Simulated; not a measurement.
# Au3Y3In3, a composed functional: a self-consistent calculation at fixed positions

Program: an electronic-structure code (development build), plane waves with its own PAW datasets. The cell is a known structure type with other elements put in, at an estimated volume, with no exact symmetry. It was generated, and needn't be a real material.

## Input

Lengths are in Å, energies in eV and positions fractional. Keys for the starting density, mixing and convergence are left out.

```yaml
crystal:
  lattice:
    - [3.68312559, 6.40533388, 0.25737587]
    - [-4.03958798, 6.61113696, 0.12246471]
    - [0.0685347, 0.11140427, 3.97434904]
  atoms:
    - { symbol: Au, position: [0.317028, 0.339037, 0.014147] }
    - { symbol: Au, position: [0.678358, 0.600265, 0.049487] }
    - { symbol: "Y", position: [0.560645, 0.38564, 0.589131] }
    - { symbol: "Y", position: [0.39988, 0.989397, 0.499545] }
    - { symbol: "Y", position: [0.978591, 0.585943, 0.447701] }
    - { symbol: Au, position: [0.979921, 0.003557, 0.523564] }
    - { symbol: In, position: [0.254886, 0.746069, 0.020052] }
    - { symbol: In, position: [0.711452, 0.061445, 0.998276] }
    - { symbol: In, position: [0.943843, 0.242454, 0.940614] }
kpoints:
  mp_grid: { grid: [3, 3, 5], shift: [0.0, 0.5, 0.5] }
magnetization:
  spin_polarized: false
scf:
  occupations: { method: cold, width: 0.2385 }
  lower_state_search: "off"
hamiltonian:
  pseudopotentials: { kind: paw }
  xc: { exchange: { slater: 0.44, rpbe: 0.56 }, correlation: vwn5 }
basis:
  ecutwfc: 420
```

## Result

- Free energy: -67470.9577 eV per cell, -7496.7731 eV per atom (its zero depends on the PAW datasets)
- Energy extrapolated to zero smearing: -67470.9651 eV per cell
- Valence electrons: 129
- k-points at the start of the run: 23
- Spin: not polarised

Electrons near each atom are the smooth valence density's integral over a sphere (radii in Å: Au 1.40, Y 1.40, In 1.40). The spheres may overlap, only waves up to 11 Å⁻¹ are summed, and the values aren't ionic charges.

| Atom | Electrons |
|---|---|
| Au 1 | 18.10 |
| Au 2 | 18.07 |
| Y 3 | 9.16 |
| Y 4 | 8.82 |
| Y 5 | 8.87 |
| Au 6 | 18.20 |
| In 7 | 11.63 |
| In 8 | 11.87 |
| In 9 | 11.89 |

Long-wave Fourier components of the smooth valence density, as its integral over the cell times exp(-iG·r), in electrons:

| h k l | d, Å | Re | Im |
|---|---|---|---|
| 0 1 0 | 6.797 | -0.61 | -9.87 |
| 1 1 0 | 6.493 | 15.1 | 0.64 |
| 1 0 0 | 6.474 | 3.29 | 4.81 |
| 0 0 1 | 3.967 | 21.7 | 0.23 |
| 1 2 0 | 3.867 | 30.3 | 8.43 |
| 1 -1 0 | 3.855 | 15.1 | 0.24 |
| 2 1 0 | 3.688 | 25.8 | 1.04 |
| 1 0 1 | 3.478 | -15.4 | 3.25 |
| 1 1 1 | 3.477 | -5.43 | 6.64 |
| 0 1 -1 | 3.429 | -27.9 | -11.2 |
| 0 1 1 | 3.424 | -10.3 | -0.74 |
| 0 2 0 | 3.399 | 10.0 | -6.81 |
| 1 1 -1 | 3.300 | -3.90 | -9.77 |
| 1 0 -1 | 3.295 | -13.3 | -1.01 |

This state isn't known to be the ground state.
